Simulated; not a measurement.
# K3GaF6, PBE: a self-consistent calculation at fixed positions

Program: an electronic-structure code (development build), plane waves with its own PAW datasets. The cell is strained, with displaced atoms. It was generated, and needn't be a real material.

## Input

Lengths are in Å, energies in eV and positions fractional. Keys for the starting density, mixing and convergence are left out.

```yaml
crystal:
  lattice:
    - [0.000882, 4.302107, 4.300404]
    - [4.307675, -0.002496, 4.303782]
    - [4.305658, 4.303468, -0.000479]
  atoms:
    - { symbol: K, position: [0.231244, 0.280724, 0.22592] }
    - { symbol: K, position: [0.729658, 0.756918, 0.750333] }
    - { symbol: K, position: [0.031755, 0.976319, 0.965353] }
    - { symbol: Ga, position: [0.49465, 0.497386, 0.4967] }
    - { symbol: F, position: [0.707051, 0.318628, 0.273578] }
    - { symbol: F, position: [0.267649, 0.713491, 0.345573] }
    - { symbol: F, position: [0.303334, 0.674769, 0.719058] }
    - { symbol: F, position: [0.685312, 0.32464, 0.678251] }
    - { symbol: F, position: [0.284937, 0.292256, 0.700665] }
    - { symbol: F, position: [0.708168, 0.67563, 0.316901] }
kpoints:
  mp_grid: { grid: [4, 4, 4], shift: [0.0, 0.0, 0.0] }
magnetization:
  spin_polarized: false
scf:
  occupations: { method: fermi_dirac }
  lower_state_search: "off"
hamiltonian:
  pseudopotentials: { kind: paw }
  xc: pbe
basis:
  ecutwfc: 420
```

## Result

- Free energy: -13253.2438 eV per cell, -1325.3244 eV per atom (its zero depends on the PAW datasets)
- Energy extrapolated to zero smearing: -13253.2438 eV per cell
- Valence electrons: 82
- k-points at the start of the run: 36
- Spin: not polarised

Electrons near each atom are the smooth valence density's integral over a sphere (radii in Å: K 1.40, Ga 1.40, F 0.96). The spheres may overlap, only waves up to 11 Å⁻¹ are summed, and the values aren't ionic charges.

| Atom | Electrons |
|---|---|
| K 1 | 7.81 |
| K 2 | 7.83 |
| K 3 | 7.91 |
| Ga 4 | 16.98 |
| F 5 | 6.80 |
| F 6 | 6.87 |
| F 7 | 6.84 |
| F 8 | 6.92 |
| F 9 | 6.79 |
| F 10 | 6.85 |

Long-wave Fourier components of the smooth valence density, as its integral over the cell times exp(-iG·r), in electrons:

| h k l | d, Å | Re | Im |
|---|---|---|---|
| 0 1 0 | 4.973 | -19.8 | 0.91 |
| 0 0 1 | 4.970 | -16.4 | 2.05 |
| 1 1 1 | 4.969 | -16.7 | 0.41 |
| 1 0 0 | 4.968 | -14.4 | -2.17 |
| 0 1 1 | 4.306 | 18.2 | 0.98 |
| 1 0 1 | 4.304 | 20.5 | -3.06 |
| 1 1 0 | 4.302 | 18.8 | -0.94 |
| 1 2 1 | 3.045 | 18.0 | -1.67 |
| 1 -1 0 | 3.045 | 17.8 | -2.04 |
| 0 1 -1 | 3.044 | 19.4 | -3.33 |
| 1 1 2 | 3.044 | 18.7 | 4.91 |
| 1 0 -1 | 3.043 | 15.3 | 0.76 |
| 2 1 1 | 3.041 | 16.9 | 0.84 |
| 0 2 1 | 2.597 | -0.19 | 2.17 |

This state isn't known to be the ground state.
